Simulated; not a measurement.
# TlNaS2, PBE: a self-consistent calculation at fixed positions

Program: an electronic-structure code (development build), plane waves with its own PAW datasets. The cell is a known structure type with other elements put in, then strained and with its atoms displaced. It was generated, and needn't be a real material.

## Input

Lengths are in Å, energies in eV and positions fractional. Keys for the starting density, mixing and convergence are left out.

```yaml
crystal:
  lattice:
    - [4.101981, -0.06607, 0.064474]
    - [-2.108209, 3.425902, 0.064791]
    - [-1.962254, 1.351334, 6.862944]
  atoms:
    - { symbol: Tl, position: [0.451206, 0.475577, 0.5076] }
    - { symbol: Na, position: [0.0341, 0.99275, 0.013301] }
    - { symbol: S, position: [0.278162, 0.784398, 0.711421] }
    - { symbol: S, position: [0.785958, 0.189808, 0.291542] }
kpoints:
  mp_grid: { grid: [5, 5, 3], shift: [0.0, 0.0, 0.0] }
magnetization:
  spin_polarized: false
scf:
  occupations: { method: fermi_dirac, width: 0.0607 }
  lower_state_search: "off"
hamiltonian:
  pseudopotentials: { kind: paw }
  xc: pbe
basis:
  ecutwfc: 420
```

## Result

- Free energy: -14736.5623 eV per cell, -3684.1406 eV per atom (its zero depends on the PAW datasets)
- Energy extrapolated to zero smearing: -14736.5622 eV per cell
- Valence electrons: 34
- k-points at the start of the run: 38
- Spin: not polarised

Electrons near each atom are the smooth valence density's integral over a sphere (radii in Å: Tl 1.40, Na 1.40, S 1.32). The spheres may overlap, only waves up to 11 Å⁻¹ are summed, and the values aren't ionic charges.

| Atom | Electrons |
|---|---|
| Tl 1 | 11.28 |
| Na 2 | 8.19 |
| S 3 | 5.30 |
| S 4 | 5.29 |

Long-wave Fourier components of the smooth valence density, as its integral over the cell times exp(-iG·r), in electrons:

| h k l | d, Å | Re | Im |
|---|---|---|---|
| 0 0 1 | 6.852 | -5.59 | -0.14 |
| 1 -1 -1 | 3.510 | -1.35 | -2.62 |
| 1 0 0 | 3.439 | -0.47 | -3.80 |
| 0 0 2 | 3.426 | 8.94 | -1.80 |
| 1 -1 0 | 3.364 | 8.49 | 1.08 |
| 0 1 0 | 3.312 | 1.25 | -0.69 |
| 0 1 1 | 3.273 | 8.18 | 0.08 |
| 1 0 -1 | 3.220 | 8.01 | 2.79 |
| 1 0 1 | 2.945 | 17.6 | -1.24 |
| 1 -1 -2 | 2.929 | 17.8 | -0.23 |
| 0 1 -1 | 2.757 | 16.4 | 2.44 |
| 0 1 2 | 2.690 | 1.06 | -1.07 |
| 1 -1 1 | 2.690 | 2.15 | -3.47 |
| 1 0 -2 | 2.574 | 2.66 | -2.89 |

This state isn't known to be the ground state.
